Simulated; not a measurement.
# NbIr3, a composed functional: a self-consistent calculation at fixed positions

Program: an electronic-structure code (development build), plane waves with its own PAW datasets. The cell is a known structure type with other elements put in, at an estimated volume. It was generated, and needn't be a real material.

## Input

Lengths are in Å, energies in eV and positions fractional. Keys for the starting density, mixing and convergence are left out.

```yaml
crystal:
  lattice:
    - [3.941549, 0.0, 0.0]
    - [0.0, 3.941549, 0.0]
    - [0.0, 0.0, 3.941549]
  atoms:
    - { symbol: Nb, position: [0.0, 0.0, 0.0] }
    - { symbol: Ir, position: [0.0, 0.5, 0.5] }
    - { symbol: Ir, position: [0.5, 0.0, 0.5] }
    - { symbol: Ir, position: [0.5, 0.5, 0.0] }
kpoints:
  mp_grid: { grid: [5, 5, 5], shift: [0.0, 0.0, 0.0] }
magnetization:
  spin_polarized: false
scf:
  occupations: { method: fermi_dirac }
  lower_state_search: "off"
hamiltonian:
  pseudopotentials: { kind: paw }
  xc: { exchange: pbe, correlation: vwn5 }
basis:
  ecutwfc: 420
```

## Result

- Free energy: -40678.0770 eV per cell, -10169.5192 eV per atom (its zero depends on the PAW datasets)
- Energy extrapolated to zero smearing: -40678.0386 eV per cell
- Valence electrons: 64
- k-points at the start of the run: 10
- Spin: not polarised

Electrons near each atom are the smooth valence density's integral over a sphere (radii in Å: Nb 1.40, Ir 1.40). The spheres may overlap, only waves up to 11 Å⁻¹ are summed, and the values aren't ionic charges.

| Atom | Electrons |
|---|---|
| Nb 1 | 11.48 |
| Ir 2 | 16.16 |
| Ir 3 | 16.16 |
| Ir 4 | 16.16 |

Long-wave Fourier components of the smooth valence density, as its integral over the cell times exp(-iG·r), in electrons:

| h k l | d, Å | Re | Im |
|---|---|---|---|
| 0 0 1 | 3.942 | -3.66 | 0.00 |
| 0 1 0 | 3.942 | -3.66 | 0.00 |
| 1 0 0 | 3.942 | -3.66 | 0.00 |
| 0 1 1 | 2.787 | -3.04 | 0.00 |
| 0 1 -1 | 2.787 | -3.04 | 0.00 |
| 1 0 1 | 2.787 | -3.04 | 0.00 |
| 1 0 -1 | 2.787 | -3.04 | 0.00 |
| 1 1 0 | 2.787 | -3.04 | 0.00 |
| 1 -1 0 | 2.787 | -3.04 | 0.00 |
| 1 1 1 | 2.276 | 25.8 | 0.00 |
| 1 1 -1 | 2.276 | 25.8 | 0.00 |
| 1 -1 1 | 2.276 | 25.8 | 0.00 |
| 1 -1 -1 | 2.276 | 25.8 | 0.00 |
| 0 0 2 | 1.971 | 20.2 | 0.00 |

This state isn't known to be the ground state.
